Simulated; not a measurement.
# Fe2Li2As2, r2SCAN: a self-consistent calculation at fixed positions

Program: an electronic-structure code (development build), plane waves with its own PAW datasets. The cell matches entry 9008326 of the Crystallography Open Database, at 1.018 times its volume per atom.

## Input

Lengths are in Å, energies in eV and positions fractional. Keys for the starting density, mixing and convergence are left out.

```yaml
crystal:
  lattice:
    - [3.798052, 0.0, 0.0]
    - [0.0, 3.798052, 0.0]
    - [0.0, 0.0, 6.386079]
  atoms:
    - { symbol: Fe, position: [0.0, 0.0, 0.0] }
    - { symbol: Fe, position: [0.5, 0.5, 0.0] }
    - { symbol: Li, position: [0.5, 0.0, 0.76] }
    - { symbol: Li, position: [0.0, 0.5, 0.24] }
    - { symbol: As, position: [0.5, 0.0, 0.24] }
    - { symbol: As, position: [0.0, 0.5, 0.76] }
kpoints:
  mp_grid: { grid: [5, 5, 3], shift: [0.0, 0.0, 0.0] }
magnetization:
  spin_polarized: false
scf:
  occupations: { method: fermi_dirac }
  lower_state_search: "off"
hamiltonian:
  pseudopotentials: { kind: paw }
  xc: r2scan
basis:
  ecutwfc: 500
```

## Result

- Free energy: -19111.8843 eV per cell, -3185.3141 eV per atom (its zero depends on the PAW datasets)
- Energy extrapolated to zero smearing: -19111.8125 eV per cell
- Valence electrons: 68
- k-points at the start of the run: 12
- Spin: not polarised

Electrons near each atom are the smooth valence density's integral over a sphere (radii in Å: Fe 1.40, Li 1.40, As 1.40). The spheres may overlap, only waves up to 11 Å⁻¹ are summed, and the values aren't ionic charges.

| Atom | Electrons |
|---|---|
| Fe 1 | 16.02 |
| Fe 2 | 16.02 |
| Li 3 | 3.12 |
| Li 4 | 3.12 |
| As 5 | 14.26 |
| As 6 | 14.26 |

Long-wave Fourier components of the smooth valence density, as its integral over the cell times exp(-iG·r), in electrons:

| h k l | d, Å | Re | Im |
|---|---|---|---|
| 0 0 1 | 6.386 | 31.6 | 0.00 |
| 0 1 1 | 3.264 | 0.00 | -17.3 |
| 0 1 -1 | 3.264 | 0.00 | 17.3 |
| 1 0 1 | 3.264 | 0.00 | 17.3 |
| 1 0 -1 | 3.264 | 0.00 | -17.3 |
| 0 0 2 | 3.193 | -0.81 | 0.00 |
| 1 1 0 | 2.686 | -0.67 | 0.00 |
| 1 -1 0 | 2.686 | -0.67 | 0.00 |
| 1 1 1 | 2.476 | 18.8 | 0.00 |
| 1 1 -1 | 2.476 | 18.8 | 0.00 |
| 1 -1 1 | 2.476 | 18.8 | 0.00 |
| 1 -1 -1 | 2.476 | 18.8 | 0.00 |
| 0 1 2 | 2.444 | 0.00 | -1.62 |
| 0 1 -2 | 2.444 | 0.00 | 1.62 |

This state isn't known to be the ground state.
